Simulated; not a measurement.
# Hg3Sr3O6, revPBE: a self-consistent calculation at fixed positions

Program: an electronic-structure code (development build), plane waves with its own PAW datasets. The cell is strained, with displaced atoms. It was generated, and needn't be a real material.

## Input

Lengths are in Å, energies in eV and positions fractional. Keys for the starting density, mixing and convergence are left out.

```yaml
crystal:
  lattice:
    - [3.801879, -0.000539, -0.00293]
    - [-1.901406, 3.277182, -0.007979]
    - [-0.014516, -0.054025, 18.797151]
  atoms:
    - { symbol: Hg, position: [0.374533, 0.994602, 0.66443] }
    - { symbol: Hg, position: [0.002135, 0.375279, 0.335066] }
    - { symbol: Hg, position: [0.636867, 0.639654, 0.997289] }
    - { symbol: Sr, position: [0.370942, 0.995059, 0.164853] }
    - { symbol: Sr, position: [0.986921, 0.361332, 0.835178] }
    - { symbol: Sr, position: [0.630609, 0.628645, 0.499616] }
    - { symbol: O, position: [0.629255, 0.641852, 0.10464] }
    - { symbol: O, position: [0.378333, 0.01955, 0.767804] }
    - { symbol: O, position: [0.990908, 0.374773, 0.436686] }
    - { symbol: O, position: [0.6459, 0.648349, 0.895364] }
    - { symbol: O, position: [0.008424, 0.369703, 0.230106] }
    - { symbol: O, position: [0.38111, 0.007092, 0.566084] }
kpoints:
  mp_grid: { grid: [6, 6, 1], shift: [0.0, 0.5, 0.0] }
magnetization:
  spin_polarized: false
scf:
  occupations: { method: fermi_dirac }
  lower_state_search: "off"
hamiltonian:
  pseudopotentials: { kind: paw }
  xc: revpbe
basis:
  ecutwfc: 420
```

## Result

- Free energy: -55535.6171 eV per cell, -4627.9681 eV per atom (its zero depends on the PAW datasets)
- Energy extrapolated to zero smearing: -55535.6171 eV per cell
- Valence electrons: 126
- k-points at the start of the run: 18
- Spin: not polarised

Electrons near each atom are the smooth valence density's integral over a sphere (radii in Å: Hg 1.40, Sr 1.40, O 0.95). The spheres may overlap, only waves up to 11 Å⁻¹ are summed, and the values aren't ionic charges.

| Atom | Electrons |
|---|---|
| Hg 1 | 19.08 |
| Hg 2 | 18.93 |
| Hg 3 | 18.87 |
| Sr 4 | 8.19 |
| Sr 5 | 8.17 |
| Sr 6 | 8.18 |
| O 7 | 5.66 |
| O 8 | 5.69 |
| O 9 | 5.72 |
| O 10 | 5.71 |
| O 11 | 5.67 |
| O 12 | 5.76 |

Long-wave Fourier components of the smooth valence density, as the integral over the cell of the density times exp(-iG·r), in electrons:

| h k l | d, Å | Re | Im |
|---|---|---|---|
| 0 0 1 | 18.797 | -0.34 | 0.38 |
| 0 0 2 | 9.399 | 0.73 | 0.31 |
| 0 0 3 | 6.266 | 16.2 | 1.01 |
| 0 0 4 | 4.699 | -2.33 | 1.32 |
| 0 0 5 | 3.759 | 1.08 | 1.04 |
| 1 -1 0 | 3.289 | -11.4 | 0.80 |
| 1 0 0 | 3.288 | -10.3 | 1.65 |
| 0 1 0 | 3.277 | -9.35 | 1.12 |
| 1 0 -1 | 3.241 | -20.5 | 40.7 |
| 1 -1 1 | 3.241 | 46.9 | 0.70 |
| 1 -1 -1 | 3.239 | 7.46 | 0.69 |
| 1 0 1 | 3.237 | -3.74 | -5.75 |
| 0 1 -1 | 3.231 | -2.49 | -5.45 |
| 0 1 1 | 3.225 | -20.9 | 40.9 |

This state isn't known to be the ground state.
